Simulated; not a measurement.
# PdMn, r2SCANh: a self-consistent calculation at fixed positions

Program: an electronic-structure code (development build), plane waves with its own PAW datasets. The cell matches entry 1522069 of the Crystallography Open Database, at 1.002 times its volume per atom.

## Input

Lengths are in Å, energies in eV and positions fractional. Keys for the starting density, mixing and convergence are left out.

```yaml
crystal:
  lattice:
    - [2.734342, 0.0, 0.0]
    - [0.0, 2.734342, 0.0]
    - [0.0, 0.0, 2.734342]
  atoms:
    - { symbol: Pd, position: [0.5, 0.5, 0.5] }
    - { symbol: Mn, position: [0.0, 0.0, 0.0] }
kpoints:
  mp_grid: { grid: [4, 4, 4], shift: [0, 0, 0] }
magnetization:
  spin_polarized: false
scf:
  occupations: { method: fermi_dirac, width: 0.0218 }
hamiltonian:
  pseudopotentials: { kind: paw }
  xc: r2scanh
basis:
  ecutwfc: 500
```

## Result

The hybrid ran on the mesh above. Its free energy and density were then corrected to a 7×7×7 mesh, by adding the change that an r2SCAN run showed between the two meshes.

- Free energy: -10884.6617 eV per cell, -5442.3308 eV per atom (its zero depends on the PAW datasets)
- Valence electrons: 33
- k-points at the start of the run: 10
- Spin: not polarised

Electrons near each atom are the smooth valence density's integral over a sphere (radii in Å: Pd 1.40, Mn 1.40). The spheres may overlap, only waves up to 11 Å⁻¹ are summed, and the values aren't ionic charges.

| Atom | Electrons |
|---|---|
| Pd 1 | 18.36 |
| Mn 2 | 15.80 |

Long-wave Fourier components of the smooth valence density, as its integral over the cell times exp(-iG·r), in electrons:

| h k l | d, Å | Re | Im |
|---|---|---|---|
| 0 0 1 | 2.734 | -0.92 | 0.00 |
| 0 1 0 | 2.734 | -0.92 | 0.00 |
| 1 0 0 | 2.734 | -0.92 | 0.00 |
| 0 1 1 | 1.933 | 14.2 | 0.00 |
| 0 1 -1 | 1.933 | 14.2 | 0.00 |
| 1 0 1 | 1.933 | 14.2 | 0.00 |
| 1 0 -1 | 1.933 | 14.2 | 0.00 |
| 1 1 0 | 1.933 | 14.2 | 0.00 |
| 1 -1 0 | 1.933 | 14.2 | 0.00 |
| 1 1 1 | 1.579 | 0.85 | 0.00 |
| 1 1 -1 | 1.579 | 0.85 | 0.00 |
| 1 -1 1 | 1.579 | 0.85 | 0.00 |
| 1 -1 -1 | 1.579 | 0.85 | 0.00 |
| 0 0 2 | 1.367 | 7.72 | 0.00 |

This state isn't known to be the ground state.
